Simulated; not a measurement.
# NbH2, r2SCAN: a self-consistent calculation at fixed positions

Program: an electronic-structure code (development build), plane waves with its own PAW datasets. The cell is disordered. It was generated, and needn't be a real material.

## Input

Lengths are in Å, energies in eV and positions fractional. Keys for the starting density, mixing and convergence are left out.

```yaml
crystal:
  lattice:
    - [3.091699, -0.071035, 0.134034]
    - [0.877306, 3.212728, 0.063929]
    - [0.07502, -0.087147, 2.532066]
  atoms:
    - { symbol: Nb, position: [0.81509, 0.562557, 0.850615] }
    - { symbol: H, position: [0.081683, 0.907462, 0.332243] }
    - { symbol: H, position: [0.230037, 0.990401, 0.925032] }
kpoints:
  mp_grid: { grid: [6, 6, 7], shift: [0.0, 0.0, 0.0] }
magnetization:
  spin_polarized: false
scf:
  occupations: { method: fermi_dirac, width: 0.0907 }
  lower_state_search: "off"
hamiltonian:
  pseudopotentials: { kind: paw }
  xc: r2scan
basis:
  ecutwfc: 500
```

## Result

- Free energy: -4593.7822 eV per cell, -1531.2607 eV per atom (its zero depends on the PAW datasets)
- Energy extrapolated to zero smearing: -4593.7630 eV per cell
- Valence electrons: 15
- k-points at the start of the run: 128
- Spin: not polarised

Electrons near each atom are the smooth valence density's integral over a sphere (radii in Å: Nb 1.40, H 0.66). The spheres may overlap, only waves up to 11 Å⁻¹ are summed, and the values aren't ionic charges.

| Atom | Electrons |
|---|---|
| Nb 1 | 11.61 |
| H 2 | 0.66 |
| H 3 | 0.70 |

Long-wave Fourier components of the smooth valence density, as its integral over the cell times exp(-iG·r), in electrons:

| h k l | d, Å | Re | Im |
|---|---|---|---|
| 0 1 0 | 3.231 | -5.57 | 3.27 |
| 1 0 0 | 2.995 | 3.35 | 5.25 |
| 0 0 1 | 2.527 | 3.41 | 4.15 |
| 1 1 0 | 2.523 | -3.37 | -4.23 |
| 0 1 -1 | 2.015 | -0.87 | 3.61 |
| 1 0 1 | 2.010 | -1.96 | 2.58 |
| 1 -1 0 | 1.971 | 0.16 | -4.42 |
| 0 1 1 | 1.967 | -2.65 | -2.03 |
| 1 0 -1 | 1.862 | 2.93 | 0.71 |
| 1 1 1 | 1.828 | 0.56 | -3.61 |
| 1 1 -1 | 1.746 | -2.98 | 0.30 |
| 0 2 0 | 1.616 | 2.08 | -1.43 |
| 1 -1 1 | 1.606 | 1.61 | -1.56 |
| 1 2 0 | 1.593 | 2.36 | 0.78 |

This state isn't known to be the ground state.
